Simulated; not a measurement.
# ScMo2O8K3, PBE: a self-consistent calculation at fixed positions

Program: an electronic-structure code (development build), plane waves with its own PAW datasets. The cell is disordered. It was generated, and needn't be a real material.

## Input

Lengths are in Å, energies in eV and positions fractional. Keys for the starting density, mixing and convergence are left out.

```yaml
crystal:
  lattice:
    - [7.224076, -0.352203, 0.336953]
    - [1.290825, 6.962366, 1.578622]
    - [-0.211837, 0.095489, 4.437035]
  atoms:
    - { symbol: Sc, position: [0.189337, 0.150096, 0.373006] }
    - { symbol: Mo, position: [0.071916, 0.544027, 0.351457] }
    - { symbol: Mo, position: [0.74254, 0.764373, 0.073764] }
    - { symbol: O, position: [0.017312, 0.705795, 0.842558] }
    - { symbol: O, position: [0.057263, 0.862927, 0.502445] }
    - { symbol: O, position: [0.699222, 0.65992, 0.578996] }
    - { symbol: O, position: [0.557241, 0.602972, 0.878738] }
    - { symbol: O, position: [0.752085, 0.452392, 0.050687] }
    - { symbol: O, position: [0.438695, 0.725564, 0.540269] }
    - { symbol: O, position: [0.964714, 0.482358, 0.847973] }
    - { symbol: O, position: [0.556241, 0.925429, 0.479828] }
    - { symbol: K, position: [0.300422, 0.844303, 0.99521] }
    - { symbol: K, position: [0.880918, 0.149156, 0.870245] }
    - { symbol: K, position: [0.42267, 0.320407, 0.805369] }
kpoints:
  mp_grid: { grid: [3, 3, 4], shift: [0.0, 0.0, 0.5] }
magnetization:
  spin_polarized: false
scf:
  occupations: { method: fermi_dirac }
  lower_state_search: "off"
hamiltonian:
  pseudopotentials: { kind: paw }
  xc: pbe
basis:
  ecutwfc: 420
```

## Result

- Free energy: -21171.3932 eV per cell, -1512.2424 eV per atom (its zero depends on the PAW datasets)
- Energy extrapolated to zero smearing: -21171.1626 eV per cell
- Valence electrons: 114
- k-points at the start of the run: 18
- Spin: not polarised

Electrons near each atom are the smooth valence density's integral over a sphere (radii in Å: Sc 1.40, Mo 1.40, O 0.95, K 1.40). The spheres may overlap, only waves up to 11 Å⁻¹ are summed, and the values aren't ionic charges.

| Atom | Electrons |
|---|---|
| Sc 1 | 9.48 |
| Mo 2 | 12.32 |
| Mo 3 | 12.31 |
| O 4 | 5.49 |
| O 5 | 5.48 |
| O 6 | 5.46 |
| O 7 | 5.53 |
| O 8 | 5.46 |
| O 9 | 5.45 |
| O 10 | 5.45 |
| O 11 | 5.38 |
| K 12 | 8.03 |
| K 13 | 7.94 |
| K 14 | 7.92 |

Long-wave Fourier components of the smooth valence density, as its integral over the cell times exp(-iG·r), in electrons:

| h k l | d, Å | Re | Im |
|---|---|---|---|
| 1 0 0 | 7.164 | 9.47 | 3.65 |
| 0 1 0 | 6.986 | -11.8 | 24.8 |
| 1 1 0 | 5.410 | -16.2 | -12.5 |
| 1 -1 0 | 4.674 | 4.50 | -4.15 |
| 0 0 1 | 4.322 | 4.80 | 5.93 |
| 0 1 1 | 4.129 | -5.71 | -4.39 |
| 1 0 -1 | 3.760 | 5.56 | 22.3 |
| 1 1 1 | 3.660 | 4.65 | 10.7 |
| 1 0 1 | 3.643 | -5.78 | 8.69 |
| 2 0 0 | 3.582 | 4.98 | -6.69 |
| 1 -1 -1 | 3.500 | -0.70 | -8.35 |
| 0 2 0 | 3.493 | -9.28 | -5.49 |
| 2 1 0 | 3.394 | 1.17 | 5.44 |
| 0 1 -1 | 3.345 | -8.47 | 3.18 |

This state isn't known to be the ground state.
